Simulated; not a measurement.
# Co8Ta4Ga4, LDA: a self-consistent calculation at fixed positions

Program: an electronic-structure code (development build), plane waves with its own PAW datasets. The cell is a slab in vacuum. It was generated, and needn't be a real material.

## Input

Lengths are in Å, energies in eV and positions fractional. Keys for the starting density, mixing and convergence are left out.

```yaml
crystal:
  lattice:
    - [4.269006, 0.0, 0.0]
    - [-0.353017, 3.976459, 0.0]
    - [0.0, 0.0, 27.61822364]
  atoms:
    - { symbol: Co, position: [0.103962, 0.61683, 0.3077678] }
    - { symbol: Co, position: [0.632445, 0.119568, 0.41678078] }
    - { symbol: Co, position: [0.123041, 0.555969, 0.52673457] }
    - { symbol: Co, position: [0.665002, 0.067362, 0.6364489] }
    - { symbol: Co, position: [0.611702, 0.110801, 0.31159436] }
    - { symbol: Co, position: [0.118002, 0.591145, 0.41939774] }
    - { symbol: Co, position: [0.631782, 0.082927, 0.52769623] }
    - { symbol: Co, position: [0.126406, 0.52546, 0.62987407] }
    - { symbol: Ta, position: [0.147556, 0.124709, 0.36196841] }
    - { symbol: Ta, position: [0.579865, 0.54917, 0.47192761] }
    - { symbol: Ta, position: [0.138849, 0.036207, 0.57779298] }
    - { symbol: Ta, position: [0.639117, 0.534008, 0.69045023] }
    - { symbol: Ga, position: [0.621538, 0.609631, 0.36907776] }
    - { symbol: Ga, position: [0.138048, 0.09425, 0.47613111] }
    - { symbol: Ga, position: [0.658261, 0.561504, 0.58569714] }
    - { symbol: Ga, position: [0.200499, 0.01644, 0.6922322] }
kpoints:
  mp_grid: { grid: [4, 5, 1], shift: [0.5, 0.0, 0.0] }
magnetization:
  spin_polarized: false
scf:
  occupations: { method: gaussian, width: 0.024 }
  lower_state_search: "off"
hamiltonian:
  pseudopotentials: { kind: paw }
  xc: lda
efield:
  axis: 3
  dipole_correction: true
basis:
  ecutwfc: 420
```

## Result

- Free energy: -94057.9000 eV per cell, -5878.6188 eV per atom (its zero depends on the PAW datasets)
- Energy extrapolated to zero smearing: -94057.8973 eV per cell
- Valence electrons: 240
- k-points at the start of the run: 10
- Spin: not polarised

Electrons near each atom are the smooth valence density's integral over a sphere (radii in Å: Co 1.39, Ta 1.40, Ga 1.40). The spheres may overlap, only waves up to 11 Å⁻¹ are summed, and the values aren't ionic charges.

| Atom | Electrons |
|---|---|
| Co 1 | 16.47 |
| Co 2 | 17.22 |
| Co 3 | 17.27 |
| Co 4 | 17.17 |
| Co 5 | 16.54 |
| Co 6 | 17.17 |
| Co 7 | 17.20 |
| Co 8 | 17.15 |
| Ta 9 | 11.48 |
| Ta 10 | 11.57 |
| Ta 11 | 11.60 |
| Ta 12 | 11.10 |
| Ga 13 | 12.57 |
| Ga 14 | 12.66 |
| Ga 15 | 12.62 |
| Ga 16 | 12.17 |

Long-wave Fourier components of the smooth valence density, as the integral over the cell of the density times exp(-iG·r), in electrons:

| h k l | d, Å | Re | Im |
|---|---|---|---|
| 0 0 1 | 27.618 | -172 | -4.02 |
| 0 0 2 | 13.809 | 36.2 | 1.55 |
| 0 0 3 | 9.206 | 46.0 | 4.86 |
| 0 0 4 | 6.905 | -31.8 | -5.96 |
| 0 0 5 | 5.524 | -15.5 | -1.52 |
| 0 0 6 | 4.603 | 23.9 | 7.69 |
| 1 0 0 | 4.252 | -1.03 | -0.85 |
| 1 0 1 | 4.203 | 0.31 | 0.65 |
| 1 0 -1 | 4.203 | -0.29 | -0.28 |
| 1 0 2 | 4.064 | 3.51 | -3.90 |
| 1 0 -2 | 4.064 | 0.78 | 2.83 |
| 0 1 0 | 3.977 | -3.96 | -7.40 |
| 0 0 7 | 3.946 | 4.52 | 0.35 |
| 0 1 1 | 3.936 | 5.16 | 9.16 |

This state isn't known to be the ground state. Spin polarisation was switched off, and a magnetic state may lie much lower.
